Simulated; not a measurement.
# F6FeNb, r2SCAN +U: a self-consistent calculation at fixed positions

Program: an electronic-structure code (development build), plane waves with its own PAW datasets. The cell is strained, with displaced atoms. It was generated, and needn't be a real material.

## Input

Lengths are in Å, energies in eV and positions fractional. Keys for the starting density, mixing and convergence are left out.

```yaml
crystal:
  lattice:
    - [5.583304, 0.073969, 0.008223]
    - [-2.727593, 4.730054, 0.071261]
    - [-2.763183, 1.627348, 4.762718]
  atoms:
    - { symbol: F, position: [0.344856, 0.255229, 0.243615] }
    - { symbol: F, position: [0.756193, 0.845694, 0.269146] }
    - { symbol: F, position: [0.164316, 0.666532, 0.242341] }
    - { symbol: F, position: [0.672208, 0.729585, 0.743625] }
    - { symbol: F, position: [0.266059, 0.173493, 0.755676] }
    - { symbol: F, position: [0.839539, 0.343194, 0.725449] }
    - { symbol: Fe, position: [0.017424, 0.990458, 0.009345] }
    - { symbol: Nb, position: [0.510658, 0.505419, 0.487218] }
kpoints:
  mp_grid: { grid: [4, 4, 4], shift: [0.5, 0.5, 0.5] }
magnetization:
  spin_polarized: true
scf:
  occupations: { method: fermi_dirac, width: 0.0142 }
hamiltonian:
  pseudopotentials: { kind: paw }
  xc: r2scan
  hubbard:
    projectors: all-electron-ortho-atomic
    sites: [{ species: Fe, l: d, u: 2.35, j: 1.0 }]
basis:
  ecutwfc: 500
```

## Result

- Free energy: -13913.4900 eV per cell, -1739.1863 eV per atom (its zero depends on the PAW datasets)
- Energy extrapolated to zero smearing: -13913.4900 eV per cell
- Valence electrons: 71
- k-points at the start of the run: 32
- Spin: collinear
- Total spin moment of the cell: about 3.0 μB

Electrons near each atom are the smooth valence density's integral over a sphere (radii in Å: F 0.96, Fe 1.40, Nb 1.40). The spheres may overlap, only waves up to 11 Å⁻¹ are summed, and the values aren't ionic charges. The spin moments are the program's own, from other spheres that don't overlap.

| Atom | Electrons | Spin moment, μB |
|---|---|---|
| F 1 | 6.75 | 0.02 |
| F 2 | 6.77 | 0.01 |
| F 3 | 6.78 | 0.04 |
| F 4 | 6.75 | 0.01 |
| F 5 | 6.75 | 0.02 |
| F 6 | 6.75 | 0.00 |
| Fe 7 | 15.30 | 3.36 |
| Nb 8 | 11.53 | -0.47 |

Eigenvalues of the Hubbard occupation matrices (spin up; spin down):

- Fe 7 3d: 0.99 0.99 1.00 1.00 1.00; 0.03 0.05 0.05 0.10 0.97

Long-wave Fourier components of the smooth valence density, as its integral over the cell times exp(-iG·r), in electrons:

| h k l | d, Å | Re | Im |
|---|---|---|---|
| 0 0 1 | 4.740 | 2.94 | -1.49 |
| 1 0 0 | 4.636 | 3.80 | -0.56 |
| 1 -1 -1 | 4.534 | 3.10 | -1.85 |
| 0 1 0 | 4.475 | 2.96 | 0.83 |
| 0 1 1 | 4.017 | 29.8 | -1.34 |
| 1 0 -1 | 3.986 | 29.1 | -4.12 |
| 1 -1 0 | 3.931 | 29.7 | -3.88 |
| 1 0 1 | 2.897 | 9.21 | -4.11 |
| 1 -1 -2 | 2.868 | 9.63 | -3.21 |
| 0 1 -1 | 2.807 | 9.58 | 1.64 |
| 1 1 0 | 2.793 | 4.05 | -0.14 |
| 2 -1 -1 | 2.791 | 4.99 | -3.74 |
| 1 -2 -1 | 2.729 | 2.16 | 0.52 |
| 0 1 2 | 2.477 | 4.17 | 0.80 |

A later search on this cell and these settings reached a state 5.4 meV per atom lower, so the state above isn't the ground state.
